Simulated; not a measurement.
# FeIn2S4, PBE: a self-consistent calculation at fixed positions

Program: an electronic-structure code (development build), plane waves with its own PAW datasets. The cell is a known structure type with other elements put in, then strained and with its atoms displaced. It was generated, and needn't be a real material.

## Input

Lengths are in Å, energies in eV and positions fractional. Keys for the starting density, mixing and convergence are left out.

```yaml
crystal:
  lattice:
    - [3.878709, -0.021965, 0.043466]
    - [-1.958377, 3.306591, 0.013377]
    - [0.143413, 0.133762, 12.93016]
  atoms:
    - { symbol: Fe, position: [0.963097, 0.975568, 0.498863] }
    - { symbol: In, position: [0.314395, 0.656885, 0.215063] }
    - { symbol: In, position: [0.659216, 0.330065, 0.801301] }
    - { symbol: S, position: [0.336379, 0.685633, 0.875273] }
    - { symbol: S, position: [0.652282, 0.347392, 0.134252] }
    - { symbol: S, position: [0.379702, 0.725548, 0.396336] }
    - { symbol: S, position: [0.65236, 0.319234, 0.598823] }
kpoints:
  mp_grid: { grid: [5, 6, 2], shift: [0.5, 0.0, 0.0] }
magnetization:
  spin_polarized: false
scf:
  occupations: { method: fermi_dirac }
  lower_state_search: "off"
hamiltonian:
  pseudopotentials: { kind: paw }
  xc: pbe
basis:
  ecutwfc: 420
```

## Result

- Free energy: -19285.7564 eV per cell, -2755.1081 eV per atom (its zero depends on the PAW datasets)
- Energy extrapolated to zero smearing: -19285.6889 eV per cell
- Valence electrons: 66
- k-points at the start of the run: 32
- Spin: not polarised

Electrons near each atom are the smooth valence density's integral over a sphere (radii in Å: Fe 1.40, In 1.40, S 1.32). The spheres may overlap, only waves up to 11 Å⁻¹ are summed, and the values aren't ionic charges.

| Atom | Electrons |
|---|---|
| Fe 1 | 15.26 |
| In 2 | 11.65 |
| In 3 | 11.61 |
| S 4 | 5.46 |
| S 5 | 5.41 |
| S 6 | 5.31 |
| S 7 | 5.18 |

Long-wave Fourier components of the smooth valence density, as its integral over the cell times exp(-iG·r), in electrons:

| h k l | d, Å | Re | Im |
|---|---|---|---|
| 0 0 1 | 12.925 | -10.4 | -0.84 |
| 0 0 2 | 6.463 | -1.91 | 2.28 |
| 0 0 3 | 4.309 | -30.4 | 2.50 |
| 1 -1 0 | 3.359 | -2.67 | 0.05 |
| 1 0 0 | 3.325 | -3.39 | 2.41 |
| 0 1 0 | 3.295 | -1.33 | 2.09 |
| 1 -1 1 | 3.258 | -1.11 | -1.47 |
| 1 -1 -1 | 3.245 | -25.7 | -1.98 |
| 1 0 1 | 3.244 | -25.3 | -3.31 |
| 0 0 4 | 3.231 | 8.39 | -0.80 |
| 0 1 1 | 3.209 | -1.87 | -1.83 |
| 1 0 -1 | 3.197 | -0.32 | -2.14 |
| 0 1 -1 | 3.177 | -26.9 | -2.95 |
| 1 0 2 | 2.993 | 17.6 | 2.48 |

This state isn't known to be the ground state.
